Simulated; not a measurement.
# FSn3, Hartree-Fock: a self-consistent calculation at fixed positions

Program: an electronic-structure code (development build), plane waves with its own PAW datasets. The cell is a known structure type with other elements put in, then strained and with its atoms displaced. It was generated, and needn't be a real material.

## Input

Lengths are in Å, energies in eV and positions fractional. Keys for the starting density, mixing and convergence are left out.

```yaml
crystal:
  lattice:
    - [4.527592, 0.020814, -0.019059]
    - [0.020814, 4.669307, -0.043914]
    - [-0.019059, -0.043914, 4.464193]
  atoms:
    - { symbol: F, position: [0.014913, 0.004238, 0.037101] }
    - { symbol: Sn, position: [0.981699, 0.462343, 0.485265] }
    - { symbol: Sn, position: [0.494437, 0.971584, 0.454436] }
    - { symbol: Sn, position: [0.502561, 0.4565, 0.013424] }
kpoints:
  mp_grid: { grid: [2, 2, 3], shift: [0, 0, 0] }
magnetization:
  spin_polarized: false
scf:
  occupations: { method: fermi_dirac }
hamiltonian:
  pseudopotentials: { kind: paw }
  xc: hf
basis:
  ecutwfc: 420
```

## Result

The hybrid ran on the mesh above. Its free energy and density were then corrected to a 4×4×4 mesh, by adding the change that a PBE run showed between the two meshes.

- Free energy: -18690.8974 eV per cell, -4672.7243 eV per atom (its zero depends on the PAW datasets)
- Valence electrons: 49
- k-points at the start of the run: 8
- Spin: not polarised

Electrons near each atom are the smooth valence density's integral over a sphere (radii in Å: F 0.96, Sn 1.40). The spheres may overlap, only waves up to 11 Å⁻¹ are summed, and the values aren't ionic charges.

| Atom | Electrons |
|---|---|
| F 1 | 6.79 |
| Sn 2 | 12.03 |
| Sn 3 | 12.03 |
| Sn 4 | 12.05 |

Long-wave Fourier components of the smooth valence density, as its integral over the cell times exp(-iG·r), in electrons:

| h k l | d, Å | Re | Im |
|---|---|---|---|
| 0 1 0 | 4.668 | -3.74 | -3.67 |
| 1 0 0 | 4.527 | -4.24 | 0.41 |
| 0 0 1 | 4.463 | -3.78 | -6.31 |
| 1 1 0 | 3.265 | -2.28 | -3.26 |
| 0 1 -1 | 3.258 | -2.24 | 0.33 |
| 1 -1 0 | 3.236 | -2.85 | -0.60 |
| 0 1 1 | 3.196 | -2.13 | -4.04 |
| 1 0 -1 | 3.192 | -2.84 | -2.12 |
| 1 0 1 | 3.165 | -2.99 | -0.04 |
| 1 1 -1 | 2.660 | 26.3 | 4.35 |
| 1 -1 1 | 2.629 | 25.9 | -3.36 |
| 1 1 1 | 2.611 | 24.6 | 5.90 |
| 1 -1 -1 | 2.611 | 25.6 | -5.08 |
| 0 2 0 | 2.334 | 21.7 | 8.15 |

This state isn't known to be the ground state.
